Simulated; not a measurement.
# B3BiO6, PBE: a self-consistent calculation at fixed positions

Program: an electronic-structure code (development build), plane waves with its own PAW datasets. The cell is strained, with displaced atoms. It was generated, and needn't be a real material.

## Input

Lengths are in Å, energies in eV and positions fractional. Keys for the starting density, mixing and convergence are left out.

```yaml
crystal:
  lattice:
    - [3.635426, 2.609562, 0.040845]
    - [3.573267, -2.520974, -0.007649]
    - [1.745907, -0.03906, -6.287661]
  atoms:
    - { symbol: B, position: [0.709582, 0.28938, 0.501785] }
    - { symbol: B, position: [0.294405, 0.203003, 0.304028] }
    - { symbol: B, position: [0.804053, 0.699357, 0.68939] }
    - { symbol: Bi, position: [0.006537, 0.98998, 0.990439] }
    - { symbol: O, position: [0.396007, 0.319263, 0.44629] }
    - { symbol: O, position: [0.68517, 0.600493, 0.553926] }
    - { symbol: O, position: [0.497949, 0.066647, 0.127607] }
    - { symbol: O, position: [0.918499, 0.500442, 0.876624] }
    - { symbol: O, position: [0.79758, 0.015372, 0.683124] }
    - { symbol: O, position: [0.975917, 0.205788, 0.319742] }
kpoints:
  mp_grid: { grid: [4, 5, 3], shift: [0.5, 0.5, 0.5] }
magnetization:
  spin_polarized: false
scf:
  occupations: { method: fermi_dirac }
  lower_state_search: "off"
hamiltonian:
  pseudopotentials: { kind: paw }
  xc: pbe
basis:
  ecutwfc: 420
```

## Result

- Free energy: -16275.2109 eV per cell, -1627.5211 eV per atom (its zero depends on the PAW datasets)
- Energy extrapolated to zero smearing: -16275.2109 eV per cell
- Valence electrons: 60
- k-points at the start of the run: 30
- Spin: not polarised

Electrons near each atom are the smooth valence density's integral over a sphere (radii in Å: B 1.15, Bi 1.40, O 0.95). The spheres may overlap, only waves up to 11 Å⁻¹ are summed, and the values aren't ionic charges.

| Atom | Electrons |
|---|---|
| B 1 | 4.86 |
| B 2 | 5.04 |
| B 3 | 5.42 |
| Bi 4 | 12.63 |
| O 5 | 5.98 |
| O 6 | 6.04 |
| O 7 | 5.80 |
| O 8 | 5.85 |
| O 9 | 6.01 |
| O 10 | 5.95 |

Long-wave Fourier components of the smooth valence density, as the integral over the cell of the density times exp(-iG·r), in electrons:

| h k l | d, Å | Re | Im |
|---|---|---|---|
| 0 0 1 | 6.295 | 1.02 | 0.63 |
| 1 0 0 | 4.185 | 9.59 | 11.1 |
| 0 1 0 | 4.072 | 9.24 | -10.2 |
| 1 0 1 | 3.740 | 1.59 | 1.77 |
| 0 1 1 | 3.718 | 1.96 | -0.20 |
| 1 1 0 | 3.476 | 0.42 | -0.19 |
| 1 1 1 | 3.452 | 0.73 | 0.52 |
| 1 0 -1 | 3.276 | 21.0 | -8.84 |
| 0 1 -1 | 3.182 | 20.8 | 8.01 |
| 0 0 2 | 3.147 | 8.70 | 0.98 |
| 1 1 -1 | 2.752 | 3.63 | -0.65 |
| 0 1 2 | 2.723 | 5.15 | -6.52 |
| 1 1 2 | 2.716 | 10.0 | 1.15 |
| 1 0 2 | 2.708 | 5.21 | 8.10 |

This state isn't known to be the ground state.
